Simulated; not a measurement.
# MnO2H2, B3LYP: a self-consistent calculation at fixed positions

Program: an electronic-structure code (development build), plane waves with its own PAW datasets. The cell is strained, with displaced atoms. It was generated, and needn't be a real material.

## Input

Lengths are in Å, energies in eV and positions fractional. Keys for the starting density, mixing and convergence are left out.

```yaml
crystal:
  lattice:
    - [1.613876, 2.75301, -0.006023]
    - [-1.583025, 2.735198, -0.022567]
    - [0.022806, -0.022754, 4.368407]
  atoms:
    - { symbol: Mn, position: [0.999542, 0.01544, 0.013663], spin: 4.5 }
    - { symbol: O, position: [0.363812, 0.317615, 0.230939] }
    - { symbol: O, position: [0.665989, 0.65365, 0.765105] }
    - { symbol: H, position: [0.297856, 0.337605, 0.434172] }
    - { symbol: H, position: [0.682965, 0.671535, 0.535649] }
kpoints:
  mp_grid: { grid: [4, 4, 3], shift: [0, 0, 0] }
magnetization:
  spin_polarized: true
scf:
  occupations: { method: gaussian, width: 0.1672 }
hamiltonian:
  pseudopotentials: { kind: paw }
  xc: b3lyp
basis:
  ecutwfc: 420
```

## Result

The hybrid ran on the mesh above. Its free energy and density were then corrected to a 6×7×4 mesh, by adding the change that a BLYP run showed between the two meshes.

- Free energy: -5076.7927 eV per cell, -1015.3585 eV per atom (its zero depends on the PAW datasets)
- Valence electrons: 29
- k-points at the start of the run: 26
- Spin: collinear
- Total spin moment of the cell: about 5.0 μB

Electrons near each atom are the smooth valence density's integral over a sphere (radii in Å: Mn 1.40, O 0.95, H 0.66). The spheres may overlap, only waves up to 11 Å⁻¹ are summed, and the values aren't ionic charges. The spin moments are the program's own, from other spheres that don't overlap.

| Atom | Electrons | Spin moment, μB |
|---|---|---|
| Mn 1 | 14.53 | 4.07 |
| O 2 | 6.03 | 0.05 |
| O 3 | 5.90 | 0.06 |
| H 4 | 1.24 | 0.00 |
| H 5 | 0.97 | 0.01 |

Long-wave Fourier components of the smooth valence density, as its integral over the cell times exp(-iG·r), in electrons:

| h k l | d, Å | Re | Im |
|---|---|---|---|
| 0 0 1 | 4.368 | 12.1 | -1.13 |
| 1 0 0 | 2.776 | 4.56 | 0.45 |
| 0 1 0 | 2.749 | 5.13 | -1.35 |
| 1 1 0 | 2.744 | 5.60 | -0.90 |
| 1 0 1 | 2.347 | 2.35 | -0.20 |
| 0 1 -1 | 2.341 | 15.5 | 0.30 |
| 1 0 -1 | 2.339 | 14.9 | 0.15 |
| 1 1 -1 | 2.335 | 1.99 | 0.00 |
| 1 1 1 | 2.313 | 15.6 | -1.42 |
| 0 1 1 | 2.312 | 2.00 | -2.25 |
| 0 0 2 | 2.184 | 1.89 | -1.49 |
| 0 1 -2 | 1.722 | 9.21 | 0.85 |
| 1 0 2 | 1.720 | 8.50 | -1.17 |
| 1 1 -2 | 1.718 | 7.52 | 0.46 |

This state isn't known to be the ground state.
